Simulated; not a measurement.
# NBrSr2, r2SCAN: a self-consistent calculation at fixed positions

Program: an electronic-structure code (development build), plane waves with its own PAW datasets. The cell is a known structure type with other elements put in, at an estimated volume, with no exact symmetry. It was generated, and needn't be a real material.

## Input

Lengths are in Å, energies in eV and positions fractional. Keys for the starting density, mixing and convergence are left out.

```yaml
crystal:
  lattice:
    - [1.99862752, 3.44608803, 0.04454775]
    - [-2.00841544, 3.4517391, 0.06635426]
    - [-0.03580074, -2.18457622, 7.11810103]
  atoms:
    - { symbol: "N", position: [0.480044, 0.496532, 0.491956] }
    - { symbol: Br, position: [0.988073, 0.013797, 0.014191] }
    - { symbol: Sr, position: [0.205064, 0.249588, 0.694277] }
    - { symbol: Sr, position: [0.772619, 0.777276, 0.308433] }
kpoints:
  mp_grid: { grid: [5, 5, 3], shift: [0.5, 0.5, 0.5] }
magnetization:
  spin_polarized: false
scf:
  occupations: { method: fermi_dirac }
  lower_state_search: "off"
hamiltonian:
  pseudopotentials: { kind: paw }
  xc: r2scan
basis:
  ecutwfc: 500
```

## Result

- Free energy: -10293.8318 eV per cell, -2573.4579 eV per atom (its zero depends on the PAW datasets)
- Energy extrapolated to zero smearing: -10293.8318 eV per cell
- Valence electrons: 32
- k-points at the start of the run: 38
- Spin: not polarised

Electrons near each atom are the smooth valence density's integral over a sphere (radii in Å: N 1.02, Br 1.40, Sr 1.40). The spheres may overlap, only waves up to 11 Å⁻¹ are summed, and the values aren't ionic charges.

| Atom | Electrons |
|---|---|
| N 1 | 4.66 |
| Br 2 | 6.19 |
| Sr 3 | 8.07 |
| Sr 4 | 8.11 |

Long-wave Fourier components of the smooth valence density, as the integral over the cell of the density times exp(-iG·r), in electrons:

| h k l | d, Å | Re | Im |
|---|---|---|---|
| 0 0 1 | 7.152 | -4.92 | -0.77 |
| 0 0 2 | 3.576 | -0.57 | -0.13 |
| 0 1 0 | 3.438 | 0.50 | -0.47 |
| 1 0 0 | 3.420 | 1.83 | -0.06 |
| 1 1 -1 | 3.387 | 0.17 | -0.14 |
| 1 1 0 | 3.313 | -2.64 | 0.67 |
| 1 0 -1 | 3.287 | -2.97 | 0.04 |
| 0 1 -1 | 3.276 | -2.65 | 0.65 |
| 0 1 1 | 2.947 | 14.5 | -1.00 |
| 1 0 1 | 2.917 | 13.8 | 1.04 |
| 1 1 -2 | 2.859 | 14.1 | 0.64 |
| 1 1 1 | 2.731 | 4.28 | -0.96 |
| 1 0 -2 | 2.685 | 2.95 | 0.82 |
| 0 1 -2 | 2.664 | 3.82 | 0.13 |

This state isn't known to be the ground state.
